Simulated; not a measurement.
# Al2Si4, r2SCAN: a self-consistent calculation at fixed positions

Program: an electronic-structure code (development build), plane waves with its own PAW datasets. The cell is a known structure type with other elements put in, at an estimated volume. It was generated, and needn't be a real material.

## Input

Lengths are in Å, energies in eV and positions fractional. Keys for the starting density, mixing and convergence are left out.

```yaml
crystal:
  lattice:
    - [-4.102821, 2.377704, 0.0]
    - [0.0, 2.377704, 4.245793]
    - [4.102821, 2.377704, 0.0]
  atoms:
    - { symbol: Al, position: [0.0, 0.0, 0.0] }
    - { symbol: Al, position: [0.75, 0.5, 0.25] }
    - { symbol: Si, position: [0.667, 0.0, 0.333] }
    - { symbol: Si, position: [0.333, 0.0, 0.667] }
    - { symbol: Si, position: [0.083, 0.5, 0.917] }
    - { symbol: Si, position: [0.417, 0.5, 0.583] }
kpoints:
  mp_grid: { grid: [5, 4, 5], shift: [0.5, 0.0, 0.5] }
magnetization:
  spin_polarized: false
scf:
  occupations: { method: fermi_dirac }
  lower_state_search: "off"
hamiltonian:
  pseudopotentials: { kind: paw }
  xc: r2scan
basis:
  ecutwfc: 500
```

## Result

- Free energy: -3634.1883 eV per cell, -605.6981 eV per atom (its zero depends on the PAW datasets)
- Energy extrapolated to zero smearing: -3634.1447 eV per cell
- Valence electrons: 22
- k-points at the start of the run: 33
- Spin: not polarised

Electrons near each atom are the smooth valence density's integral over a sphere (radii in Å: Al 1.40, Si 1.40). The spheres may overlap, only waves up to 11 Å⁻¹ are summed, and the values aren't ionic charges.

| Atom | Electrons |
|---|---|
| Al 1 | 2.45 |
| Al 2 | 2.45 |
| Si 3 | 3.56 |
| Si 4 | 3.57 |
| Si 5 | 3.56 |
| Si 6 | 3.57 |

Long-wave Fourier components of the smooth valence density, as its integral over the cell times exp(-iG·r), in electrons:

| h k l | d, Å | Re | Im |
|---|---|---|---|
| 0 0 1 | 3.703 | -0.70 | 0.70 |
| 0 1 1 | 3.703 | -0.70 | -0.70 |
| 1 0 0 | 3.703 | -0.70 | -0.70 |
| 1 1 0 | 3.703 | -0.70 | 0.70 |
| 1 1 -1 | 2.950 | -1.14 | 0.00 |
| 1 -1 -1 | 2.950 | -1.14 | 0.00 |
| 0 1 -1 | 2.332 | -0.34 | 0.34 |
| 0 2 1 | 2.332 | -0.34 | 0.34 |
| 1 2 0 | 2.332 | -0.34 | -0.34 |
| 1 -1 0 | 2.332 | -0.34 | 0.34 |
| 1 0 -2 | 2.284 | 0.54 | -0.54 |
| 1 -1 -2 | 2.284 | 0.54 | 0.54 |
| 2 0 -1 | 2.284 | 0.54 | -0.54 |
| 2 1 -1 | 2.284 | 0.54 | 0.54 |

This state isn't known to be the ground state.
